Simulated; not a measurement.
# Bi2Y2Te2, r2SCAN: a self-consistent calculation at fixed positions

Program: an electronic-structure code (development build), plane waves with its own PAW datasets. The cell is a known structure type with other elements put in, then strained and with its atoms displaced. It was generated, and needn't be a real material.

## Input

Lengths are in Å, energies in eV and positions fractional. Keys for the starting density, mixing and convergence are left out.

```yaml
crystal:
  lattice:
    - [4.311474, -0.044789, 9.9e-05]
    - [-0.044789, 4.325488, -0.035592]
    - [0.000209, -0.075306, 9.10365]
  atoms:
    - { symbol: Bi, position: [0.019839, 0.016729, 0.989099] }
    - { symbol: Bi, position: [0.495514, 0.494705, 0.029784] }
    - { symbol: "Y", position: [0.989235, 0.506732, 0.304543] }
    - { symbol: "Y", position: [0.559024, 0.972543, 0.70239] }
    - { symbol: Te, position: [0.992434, 0.462275, 0.614124] }
    - { symbol: Te, position: [0.468227, 0.004284, 0.371275] }
kpoints:
  mp_grid: { grid: [4, 4, 2], shift: [0.5, 0.5, 0.5] }
magnetization:
  spin_polarized: false
scf:
  occupations: { method: fermi_dirac }
  lower_state_search: "off"
hamiltonian:
  pseudopotentials: { kind: paw }
  xc: r2scan
basis:
  ecutwfc: 500
```

## Result

- Free energy: -46537.5578 eV per cell, -7756.2596 eV per atom (its zero depends on the PAW datasets)
- Energy extrapolated to zero smearing: -46537.5535 eV per cell
- Valence electrons: 84
- k-points at the start of the run: 16
- Spin: not polarised

Electrons near each atom are the smooth valence density's integral over a sphere (radii in Å: Bi 1.40, Y 1.40, Te 1.40). The spheres may overlap, only waves up to 11 Å⁻¹ are summed, and the values aren't ionic charges.

| Atom | Electrons |
|---|---|
| Bi 1 | 12.96 |
| Bi 2 | 12.97 |
| Y 3 | 8.86 |
| Y 4 | 8.79 |
| Te 5 | 14.35 |
| Te 6 | 14.31 |

Long-wave Fourier components of the smooth valence density, as its integral over the cell times exp(-iG·r), in electrons:

| h k l | d, Å | Re | Im |
|---|---|---|---|
| 0 0 1 | 9.103 | -0.47 | -2.49 |
| 0 0 2 | 4.551 | 10.3 | -1.88 |
| 0 1 0 | 4.324 | 0.15 | -3.09 |
| 1 0 0 | 4.311 | 0.65 | -0.32 |
| 0 1 -1 | 3.931 | 0.17 | 0.92 |
| 1 0 -1 | 3.896 | 2.69 | -7.21 |
| 1 0 1 | 3.896 | -5.10 | 4.75 |
| 0 1 1 | 3.881 | 1.62 | -0.06 |
| 0 1 -2 | 3.161 | 0.13 | -19.4 |
| 1 0 -2 | 3.130 | -1.22 | 5.85 |
| 1 0 2 | 3.129 | 5.55 | -11.9 |
| 0 1 2 | 3.109 | -3.12 | 14.4 |
| 1 -1 0 | 3.085 | -12.5 | 1.65 |
| 0 0 3 | 3.034 | 35.4 | -1.43 |

This state isn't known to be the ground state.
